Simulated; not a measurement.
# Si, PBE: a self-consistent calculation at fixed positions

Program: an electronic-structure code (development build), plane waves with its own PAW datasets. The system is an isolated atom, molecule or cluster in a periodic box.

## Input

Lengths are in Å, energies in eV and positions fractional. Keys for the starting density, mixing and convergence are left out.

```yaml
crystal:
  lattice:
    - [5.958148, 0.0, 0.0]
    - [0.0, 7.078404, 0.0]
    - [0.0, 0.0, 8.907952]
  atoms:
    - { symbol: Si, position: [0.050747, 0.156509, 0.999968] }
kpoints:
  mp_grid: { grid: [1, 1, 1], shift: [0.0, 0.0, 0.0] }
magnetization:
  spin_polarized: false
scf:
  occupations: { method: fermi_dirac }
  lower_state_search: "off"
hamiltonian:
  pseudopotentials: { kind: paw }
  xc: pbe
basis:
  ecutwfc: 420
```

## Result

- Free energy: -630.7076 eV per cell, -630.7076 eV per atom (its zero depends on the PAW datasets)
- Energy extrapolated to zero smearing: -630.5213 eV per cell
- Valence electrons: 4
- k-points at the start of the run: 1
- Spin: not polarised

Electrons near each atom are the smooth valence density's integral over a sphere (radii in Å: Si 1.40). The spheres may overlap, only waves up to 11 Å⁻¹ are summed, and the values aren't ionic charges.

| Atom | Electrons |
|---|---|
| Si 1 | 2.55 |

Long-wave Fourier components of the smooth valence density, as its integral over the cell times exp(-iG·r), in electrons:

| h k l | d, Å | Re | Im |
|---|---|---|---|
| 0 0 1 | 8.908 | 3.34 | 0.00 |
| 0 1 0 | 7.078 | 1.70 | -2.55 |
| 1 0 0 | 5.958 | 2.69 | -0.89 |
| 0 1 1 | 5.542 | 1.43 | -2.14 |
| 0 1 -1 | 5.542 | 1.43 | -2.14 |
| 1 0 1 | 4.952 | 2.28 | -0.75 |
| 1 0 -1 | 4.952 | 2.28 | -0.75 |
| 1 1 0 | 4.558 | 0.58 | -2.12 |
| 1 -1 0 | 4.558 | 1.73 | 1.36 |
| 0 0 2 | 4.454 | 1.99 | 0.00 |
| 1 1 1 | 4.058 | 0.49 | -1.80 |
| 1 1 -1 | 4.058 | 0.49 | -1.80 |
| 1 -1 1 | 4.058 | 1.47 | 1.15 |
| 1 -1 -1 | 4.058 | 1.47 | 1.15 |

This state isn't known to be the ground state.
